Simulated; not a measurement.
# Hg2Ba2B2, r2SCAN: a self-consistent calculation at fixed positions

Program: an electronic-structure code (development build), plane waves with its own PAW datasets. The cell is a known structure type with other elements put in, then strained and with its atoms displaced. It was generated, and needn't be a real material.

## Input

Lengths are in Å, energies in eV and positions fractional. Keys for the starting density, mixing and convergence are left out.

```yaml
crystal:
  lattice:
    - [4.265402, 0.093771, -0.031231]
    - [-2.051493, 3.767045, 0.0094]
    - [-0.062443, -0.01435, 8.783828]
  atoms:
    - { symbol: Hg, position: [0.351406, 0.647862, 0.249937] }
    - { symbol: Hg, position: [0.66126, 0.312867, 0.765882] }
    - { symbol: Ba, position: [0.015079, 0.048848, 0.005592] }
    - { symbol: Ba, position: [0.001225, 0.002299, 0.491046] }
    - { symbol: B, position: [0.323355, 0.691475, 0.75352] }
    - { symbol: B, position: [0.686471, 0.331843, 0.252137] }
kpoints:
  mp_grid: { grid: [5, 5, 2], shift: [0.0, 0.5, 0.5] }
magnetization:
  spin_polarized: false
scf:
  occupations: { method: methfessel_paxton, width: 0.0175 }
  lower_state_search: "off"
hamiltonian:
  pseudopotentials: { kind: paw }
  xc: r2scan
basis:
  ecutwfc: 500
```

## Result

- Free energy: -39895.4924 eV per cell, -6649.2487 eV per atom (its zero depends on the PAW datasets)
- Energy extrapolated to zero smearing: -39895.4924 eV per cell
- Valence electrons: 66
- k-points at the start of the run: 25
- Spin: not polarised

Electrons near each atom are the smooth valence density's integral over a sphere (radii in Å: Hg 1.40, Ba 1.40, B 1.15). The spheres may overlap, only waves up to 11 Å⁻¹ are summed, and the values aren't ionic charges.

| Atom | Electrons |
|---|---|
| Hg 1 | 18.77 |
| Hg 2 | 18.74 |
| Ba 3 | 7.43 |
| Ba 4 | 7.40 |
| B 5 | 2.33 |
| B 6 | 2.38 |

Long-wave Fourier components of the smooth valence density, as its integral over the cell times exp(-iG·r), in electrons:

| h k l | d, Å | Re | Im |
|---|---|---|---|
| 0 0 1 | 8.783 | 1.93 | -0.89 |
| 0 0 2 | 4.392 | -24.3 | 3.55 |
| 0 1 0 | 3.811 | -6.49 | -3.27 |
| 1 0 0 | 3.791 | -8.32 | 0.22 |
| 1 -1 0 | 3.653 | -5.60 | 2.97 |
| 0 1 -1 | 3.500 | -21.6 | -5.35 |
| 1 0 -1 | 3.498 | 19.2 | 0.27 |
| 0 1 1 | 3.493 | 20.2 | 0.36 |
| 1 0 1 | 3.462 | -20.6 | 1.23 |
| 1 -1 -1 | 3.386 | -22.6 | 4.20 |
| 1 -1 1 | 3.360 | 20.8 | -4.63 |
| 0 0 3 | 2.928 | -3.64 | -0.30 |
| 1 0 -2 | 2.890 | 22.9 | 0.46 |
| 0 1 -2 | 2.882 | 16.8 | 1.04 |

This state isn't known to be the ground state.
